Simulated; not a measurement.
# SbPdTbYbOs2Si2, PBE: a self-consistent calculation at fixed positions

Program: an electronic-structure code (development build), plane waves with its own PAW datasets. The cell is a stack of two films. It was generated, and needn't be a real material.

## Input

Lengths are in Å, energies in eV and positions fractional. Keys for the starting density, mixing and convergence are left out.

```yaml
crystal:
  lattice:
    - [5.124602, 0.00474, 0.162964]
    - [-0.005712, -6.105352, -0.077691]
    - [0.165866, 0.065618, 5.353754]
  atoms:
    - { symbol: Sb, position: [0.422759, 0.241806, 0.226845] }
    - { symbol: Pd, position: [0.914606, 0.495005, 0.195398] }
    - { symbol: Tb, position: [0.378774, 0.742291, 0.225552] }
    - { symbol: Yb, position: [0.684836, 0.989098, 0.671921] }
    - { symbol: Os, position: [0.195675, 0.224617, 0.683175] }
    - { symbol: Os, position: [0.191068, 0.725734, 0.674209] }
    - { symbol: Si, position: [0.86728, 0.48529, 0.553577] }
    - { symbol: Si, position: [0.501478, 0.467821, 0.800208] }
kpoints:
  mp_grid: { grid: [4, 3, 4], shift: [0.5, 0.0, 0.5] }
magnetization:
  spin_polarized: false
scf:
  occupations: { method: fermi_dirac }
  lower_state_search: "off"
hamiltonian:
  pseudopotentials: { kind: paw }
  xc: pbe
basis:
  ecutwfc: 420
```

## Result

- Free energy: -61230.1876 eV per cell, -7653.7734 eV per atom (its zero depends on the PAW datasets)
- Energy extrapolated to zero smearing: -61229.7105 eV per cell
- Valence electrons: 116
- k-points at the start of the run: 24
- Spin: not polarised

Electrons near each atom are the smooth valence density's integral over a sphere (radii in Å: Sb 1.40, Pd 1.40, Tb 1.40, Yb 1.40, Os 1.40, Si 1.40). The spheres may overlap, only waves up to 11 Å⁻¹ are summed, and the values aren't ionic charges.

| Atom | Electrons |
|---|---|
| Sb 1 | 13.21 |
| Pd 2 | 17.58 |
| Tb 3 | 17.14 |
| Yb 4 | 22.09 |
| Os 5 | 14.92 |
| Os 6 | 15.00 |
| Si 7 | 4.88 |
| Si 8 | 3.99 |

Long-wave Fourier components of the smooth valence density, as its integral over the cell times exp(-iG·r), in electrons:

| h k l | d, Å | Re | Im |
|---|---|---|---|
| 0 1 0 | 6.104 | -0.60 | 3.71 |
| 0 0 1 | 5.345 | -13.6 | 3.24 |
| 1 0 0 | 5.117 | -8.75 | -12.4 |
| 0 1 -1 | 4.072 | -14.6 | -28.4 |
| 0 1 1 | 3.972 | -9.95 | 26.8 |
| 1 -1 0 | 3.923 | -22.4 | 9.57 |
| 1 1 0 | 3.920 | -15.0 | 7.89 |
| 1 0 1 | 3.818 | -4.72 | 7.05 |
| 1 0 -1 | 3.586 | 3.83 | -6.75 |
| 1 -1 1 | 3.264 | -18.0 | 2.04 |
| 1 1 1 | 3.210 | -18.2 | -9.29 |
| 1 1 -1 | 3.114 | 21.2 | -7.96 |
| 1 -1 -1 | 3.070 | 18.0 | -18.1 |
| 0 2 0 | 3.052 | -7.90 | -4.26 |

This state isn't known to be the ground state.
